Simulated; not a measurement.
# Be2O4LiCo, r2SCAN: a self-consistent calculation at fixed positions

Program: an electronic-structure code (development build), plane waves with its own PAW datasets. The cell is a stack of two films. It was generated, and needn't be a real material.

## Input

Lengths are in Å, energies in eV and positions fractional. Keys for the starting density, mixing and convergence are left out.

```yaml
crystal:
  lattice:
    - [4.613418, 0.121237, -0.030289]
    - [-0.325167, 2.720109, 0.027663]
    - [-0.033896, 0.048518, 4.941941]
  atoms:
    - { symbol: Be, position: [0.598901, 0.808014, 0.258127] }
    - { symbol: Be, position: [0.084707, 0.277752, 0.148274] }
    - { symbol: O, position: [0.955628, 0.780535, 0.295851] }
    - { symbol: O, position: [0.456692, 0.294832, 0.144483] }
    - { symbol: Li, position: [0.096467, 0.313941, 0.579878] }
    - { symbol: Co, position: [0.554821, 0.057956, 0.86069] }
    - { symbol: O, position: [0.452205, 0.015904, 0.438412] }
    - { symbol: O, position: [0.833431, 0.688983, 0.716007] }
kpoints:
  mp_grid: { grid: [4, 7, 4], shift: [0.5, 0.5, 0.5] }
magnetization:
  spin_polarized: false
scf:
  occupations: { method: fermi_dirac }
  lower_state_search: "off"
hamiltonian:
  pseudopotentials: { kind: paw }
  xc: r2scan
total_charge: -1
basis:
  ecutwfc: 500
```

## Result

- Free energy: -7784.5399 eV per cell, -973.0675 eV per atom (its zero depends on the PAW datasets)
- Energy extrapolated to zero smearing: -7784.4885 eV per cell
- Valence electrons: 49
- k-points at the start of the run: 56
- Spin: not polarised

Electrons near each atom are the smooth valence density's integral over a sphere (radii in Å: Be 1.31, O 0.95, Li 1.40, Co 1.39). The spheres may overlap, only waves up to 11 Å⁻¹ are summed, and the values aren't ionic charges.

| Atom | Electrons |
|---|---|
| Be 1 | 6.60 |
| Be 2 | 3.45 |
| O 3 | 5.93 |
| O 4 | 6.13 |
| Li 5 | 4.06 |
| Co 6 | 18.07 |
| O 7 | 6.00 |
| O 8 | 5.74 |

Long-wave Fourier components of the smooth valence density, as its integral over the cell times exp(-iG·r), in electrons:

| h k l | d, Å | Re | Im |
|---|---|---|---|
| 0 0 1 | 4.941 | 3.69 | 4.45 |
| 1 0 0 | 4.595 | -14.3 | 6.91 |
| 1 0 -1 | 3.384 | -2.43 | 8.40 |
| 1 0 1 | 3.346 | -16.5 | -2.48 |
| 0 1 0 | 2.727 | 12.9 | -2.03 |
| 0 0 2 | 2.470 | -6.40 | 9.08 |
| 1 -1 0 | 2.447 | -8.14 | -9.33 |
| 0 1 1 | 2.408 | 4.31 | -0.12 |
| 0 1 -1 | 2.368 | 2.00 | -9.69 |
| 2 0 0 | 2.297 | 16.4 | 0.33 |
| 1 1 0 | 2.256 | -16.9 | 12.7 |
| 1 -1 -1 | 2.213 | -0.41 | 7.17 |
| 1 0 -2 | 2.186 | 0.18 | 3.83 |
| 1 -1 1 | 2.172 | -6.95 | -8.10 |

This state isn't known to be the ground state.
